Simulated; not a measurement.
# SnErAu, a composed functional: a self-consistent calculation at fixed positions

Program: an electronic-structure code (development build), plane waves with its own PAW datasets. The cell is strained, with displaced atoms. It was generated, and needn't be a real material.

## Input

Lengths are in Å, energies in eV and positions fractional. Keys for the starting density, mixing and convergence are left out.

```yaml
crystal:
  lattice:
    - [0.055084, 3.265107, 3.192479]
    - [3.31173, 0.003548, 3.244015]
    - [3.30697, 3.311884, 0.008307]
  atoms:
    - { symbol: Sn, position: [0.996777, 0.013451, 0.001434] }
    - { symbol: Er, position: [0.515639, 0.49261, 0.495956] }
    - { symbol: Au, position: [0.240703, 0.256963, 0.259524] }
kpoints:
  mp_grid: { grid: [5, 5, 5], shift: [0.0, 0.5, 0.5] }
magnetization:
  spin_polarized: false
scf:
  occupations: { method: cold, width: 0.0107 }
  lower_state_search: "off"
hamiltonian:
  pseudopotentials: { kind: paw }
  xc:
    exchange: { pbe: { weight: 1.0, kappa: 1.154, mu: 0.1458 } }
    correlation: { pbe: { weight: 1.0, beta: 0.0622 } }
basis:
  ecutwfc: 420
```

## Result

- Free energy: -30997.6481 eV per cell, -10332.5494 eV per atom (its zero depends on the PAW datasets)
- Energy extrapolated to zero smearing: -30997.6482 eV per cell
- Valence electrons: 55
- k-points at the start of the run: 63
- Spin: not polarised

Electrons near each atom are the smooth valence density's integral over a sphere (radii in Å: Sn 1.40, Er 1.40, Au 1.40). The spheres may overlap, only waves up to 11 Å⁻¹ are summed, and the values aren't ionic charges.

| Atom | Electrons |
|---|---|
| Sn 1 | 12.36 |
| Er 2 | 20.13 |
| Au 3 | 18.11 |

Long-wave Fourier components of the smooth valence density, as its integral over the cell times exp(-iG·r), in electrons:

| h k l | d, Å | Re | Im |
|---|---|---|---|
| 1 1 1 | 3.790 | -6.24 | 13.6 |
| 0 1 0 | 3.786 | -7.48 | -15.5 |
| 0 0 1 | 3.777 | -7.67 | -14.4 |
| 1 0 0 | 3.706 | -5.91 | -11.9 |
| 1 0 1 | 3.286 | 11.5 | -1.01 |
| 0 1 1 | 3.281 | 11.5 | 1.59 |
| 1 1 0 | 3.213 | 11.4 | -1.52 |
| 1 1 2 | 2.340 | 27.1 | -1.46 |
| 1 2 1 | 2.317 | 26.8 | -1.52 |
| 0 1 -1 | 2.313 | 26.8 | -0.08 |
| 1 -1 0 | 2.304 | 26.5 | -0.17 |
| 2 1 1 | 2.282 | 26.3 | -1.67 |
| 1 0 -1 | 2.275 | 26.2 | -0.25 |
| 1 2 2 | 1.991 | -6.15 | -8.10 |

This state isn't known to be the ground state.
